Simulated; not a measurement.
# Cl3V, PBE with spin-orbit coupling: a self-consistent calculation at fixed positions

Program: an electronic-structure code (development build), plane waves with its own PAW datasets. The cell is a known structure type with other elements put in, at an estimated volume. It was generated, and needn't be a real material.

## Input

Lengths are in Å, energies in eV and positions fractional. Keys for the starting density, mixing and convergence are left out.

```yaml
crystal:
  lattice:
    - [3.48038417, 0.0, 0.0]
    - [-1.74019158, 3.01410242, 0.0]
    - [0.0, 0.0, 8.5231842]
  atoms:
    - { symbol: Cl, position: [0.0, 0.0, 0.0] }
    - { symbol: Cl, position: [0.33333, 0.66667, 0.33333] }
    - { symbol: Cl, position: [0.66667, 0.33333, 0.66667] }
    - { symbol: V, position: [0.0, 0.0, 0.5], spin: 2, spin_axis: [1.0, 0.0, 0.0] }
kpoints:
  mp_grid: { grid: [6, 6, 2], shift: [0.0, 0.0, 0.5] }
magnetization:
  noncollinear: true
  spin_orbit: true
scf:
  occupations: { method: fermi_dirac }
hamiltonian:
  pseudopotentials: { kind: paw_fr }
  xc: pbe
basis:
  ecutwfc: 420
```

## Result

- Free energy: -6153.8954 eV per cell, -1538.4738 eV per atom (its zero depends on the PAW datasets)
- Energy extrapolated to zero smearing: -6153.8362 eV per cell
- Valence electrons: 34
- k-points at the start of the run: 21
- Spin: spinor wavefunctions
- Total spin moment of the cell: about (2.0, 0.0, 0.0) μB

Electrons near each atom are the smooth valence density's integral over a sphere (radii in Å: Cl 1.28, V 1.40). The spheres may overlap, only waves up to 11 Å⁻¹ are summed, and the values aren't ionic charges. The spin moments are the program's own, under a smooth weight round each atom that overlaps its neighbours', so an atom can show some of a neighbour's spin and they needn't add up to the total.

| Atom | Electrons | Spin moment (x, y, z), μB |
|---|---|---|
| Cl 1 | 5.95 | -0.47, 0.00, 0.00 |
| Cl 2 | 6.25 | 0.06, 0.00, 0.00 |
| Cl 3 | 6.25 | 0.06, 0.00, 0.00 |
| V 4 | 12.05 | 2.16, 0.00, 0.00 |

Long-wave Fourier components of the smooth valence density, as the integral over the cell of the density times exp(-iG·r), in electrons:

| h k l | d, Å | Re | Im |
|---|---|---|---|
| 0 0 1 | 8.523 | -11.9 | 0.00 |
| 0 0 2 | 4.262 | 10.3 | 0.00 |
| 0 1 0 | 3.014 | 8.35 | 0.00 |
| 1 -1 0 | 3.014 | 8.35 | 0.00 |
| 1 0 0 | 3.014 | 8.35 | 0.00 |
| 0 1 1 | 2.842 | 1.60 | 0.00 |
| 0 1 -1 | 2.842 | -7.97 | 0.00 |
| 1 0 1 | 2.842 | -7.97 | 0.00 |
| 1 0 -1 | 2.842 | 1.60 | 0.00 |
| 1 -1 1 | 2.842 | 1.60 | 0.00 |
| 1 -1 -1 | 2.842 | -7.97 | 0.00 |
| 0 0 3 | 2.841 | 1.42 | 0.00 |
| 0 1 2 | 2.461 | 6.96 | 0.00 |
| 0 1 -2 | 2.461 | 14.5 | 0.00 |

This state isn't known to be the ground state.
